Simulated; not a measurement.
# Re2O4, PBE +U: a self-consistent calculation at fixed positions

Program: an electronic-structure code (development build), plane waves with its own PAW datasets. The cell is a known structure type with other elements put in, at an estimated volume. It was generated, and needn't be a real material.

## Input

Lengths are in Å, energies in eV and positions fractional. Keys for the starting density, mixing and convergence are left out.

```yaml
crystal:
  lattice:
    - [4.58855097, 0.0, 0.0]
    - [0.0, 4.58855097, 0.0]
    - [0.0, 0.0, 3.01629167]
  symmetry: { detect: false, time_reversal: true }
  atoms:
    - { symbol: Re, position: [0.0, 0.0, 0.0], spin: 3.0 }
    - { symbol: Re, position: [0.5, 0.5, 0.5], spin: 3.0 }
    - { symbol: O, position: [0.304, 0.304, 0.0] }
    - { symbol: O, position: [0.696, 0.696, 0.0] }
    - { symbol: O, position: [0.804, 0.196, 0.5] }
    - { symbol: O, position: [0.196, 0.804, 0.5] }
kpoints:
  mp_grid: { grid: [4, 4, 6], shift: [0.5, 0.5, 0.5] }
magnetization:
  spin_polarized: true
scf:
  occupations: { method: fermi_dirac }
hamiltonian:
  pseudopotentials: { kind: paw }
  xc: pbe
  hubbard:
    projectors: all-electron-ortho-atomic
    sites: [{ species: Re, l: d, u_eff: 2.64 }]
basis:
  ecutwfc: 420
```

## Result

- Free energy: -23998.3016 eV per cell, -3999.7169 eV per atom (its zero depends on the PAW datasets)
- Energy extrapolated to zero smearing: -23998.2910 eV per cell
- Valence electrons: 54
- k-points at the start of the run: 48
- Spin: collinear
- Total spin moment of the cell: about 0.0 μB

Electrons near each atom are the smooth valence density's integral over a sphere (radii in Å: Re 1.40, O 0.95). The spheres may overlap, only waves up to 11 Å⁻¹ are summed, and the values aren't ionic charges. The spin moments are the program's own, from other spheres that don't overlap.

| Atom | Electrons | Spin moment, μB |
|---|---|---|
| Re 1 | 14.38 | 1.27 |
| Re 2 | 14.38 | -1.27 |
| O 3 | 5.89 | -0.06 |
| O 4 | 5.89 | -0.06 |
| O 5 | 5.89 | 0.06 |
| O 6 | 5.89 | 0.06 |

Long-wave Fourier components of the smooth valence density, as its integral over the cell times exp(-iG·r), in electrons:

| h k l | d, Å | Re | Im |
|---|---|---|---|
| 1 1 0 | 3.245 | 19.4 | 0.00 |
| 1 -1 0 | 3.245 | 19.4 | 0.00 |
| 0 1 1 | 2.521 | 8.08 | 0.00 |
| 0 1 -1 | 2.521 | 8.08 | 0.00 |
| 1 0 1 | 2.521 | 8.08 | 0.00 |
| 1 0 -1 | 2.521 | 8.08 | 0.00 |
| 0 2 0 | 2.294 | 0.57 | 0.00 |
| 2 0 0 | 2.294 | 0.57 | 0.00 |
| 1 1 1 | 2.209 | -12.3 | 0.00 |
| 1 1 -1 | 2.209 | -12.3 | 0.00 |
| 1 -1 1 | 2.209 | 12.3 | 0.00 |
| 1 -1 -1 | 2.209 | 12.3 | 0.00 |
| 1 2 0 | 2.052 | 7.47 | 0.00 |
| 1 -2 0 | 2.052 | -7.47 | 0.00 |

This state isn't known to be the ground state.
